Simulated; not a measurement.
# Rh3Cr3As3, PBE with spin-orbit coupling: a self-consistent calculation at fixed positions

Program: an electronic-structure code (development build), plane waves with its own PAW datasets. The cell matches entry 1008980 of the Crystallography Open Database, at 0.976 times its volume per atom.

## Input

Lengths are in Å, energies in eV and positions fractional. Keys for the starting density, mixing and convergence are left out.

```yaml
crystal:
  lattice:
    - [6.332255, 0.0, 0.0]
    - [-3.166128, 5.483898, 0.0]
    - [0.0, 0.0, 3.687864]
  atoms:
    - { symbol: Rh, position: [0.261, 0.0, 0.0] }
    - { symbol: Rh, position: [0.739, 0.739, 0.0] }
    - { symbol: Rh, position: [0.0, 0.261, 0.0] }
    - { symbol: Cr, position: [0.588, 0.0, 0.5] }
    - { symbol: Cr, position: [0.412, 0.412, 0.5] }
    - { symbol: Cr, position: [0.0, 0.588, 0.5] }
    - { symbol: As, position: [0.0, 0.0, 0.5] }
    - { symbol: As, position: [0.3333, 0.6667, 0.0] }
    - { symbol: As, position: [0.6667, 0.3333, 0.0] }
kpoints:
  mp_grid: { grid: [4, 4, 5], shift: [0.0, 0.0, 0.5] }
magnetization:
  noncollinear: true
  spin_orbit: true
scf:
  occupations: { method: fermi_dirac, width: 0.0121 }
hamiltonian:
  pseudopotentials: { kind: paw_fr }
  xc: pbe
basis:
  ecutwfc: 420
```

## Result

- Free energy: -43916.7468 eV per cell, -4879.6385 eV per atom (its zero depends on the PAW datasets)
- Energy extrapolated to zero smearing: -43916.7433 eV per cell
- Valence electrons: 138
- k-points at the start of the run: 21
- Spin: spinor wavefunctions, with every site's spin moment under 0.01 μB

Electrons near each atom are the smooth valence density's integral over a sphere (radii in Å: Rh 1.40, Cr 1.40, As 1.40). The spheres may overlap, only waves up to 11 Å⁻¹ are summed, and the values aren't ionic charges.

| Atom | Electrons |
|---|---|
| Rh 1 | 16.63 |
| Rh 2 | 16.63 |
| Rh 3 | 16.63 |
| Cr 4 | 13.30 |
| Cr 5 | 13.30 |
| Cr 6 | 13.30 |
| As 7 | 14.69 |
| As 8 | 14.65 |
| As 9 | 14.65 |

Long-wave Fourier components of the smooth valence density, as its integral over the cell times exp(-iG·r), in electrons:

| h k l | d, Å | Re | Im |
|---|---|---|---|
| 0 1 0 | 5.484 | 4.05 | 0.00 |
| 1 0 0 | 5.484 | 4.05 | 0.00 |
| 1 -1 0 | 5.484 | 4.03 | 0.00 |
| 0 0 1 | 3.688 | 16.7 | 0.00 |
| 1 1 0 | 3.166 | 6.23 | -5.04 |
| 1 -2 0 | 3.166 | 6.23 | -5.04 |
| 2 -1 0 | 3.166 | 6.23 | 5.04 |
| 0 1 1 | 3.060 | -4.32 | 0.00 |
| 0 1 -1 | 3.060 | -4.32 | 0.00 |
| 1 0 1 | 3.060 | -4.32 | 0.00 |
| 1 0 -1 | 3.060 | -4.32 | 0.00 |
| 1 -1 1 | 3.060 | -4.33 | 0.00 |
| 1 -1 -1 | 3.060 | -4.33 | 0.00 |
| 0 2 0 | 2.742 | 6.91 | 0.00 |

A later search on this cell and these settings reached a state 195 meV per atom lower, so the state above isn't the ground state.
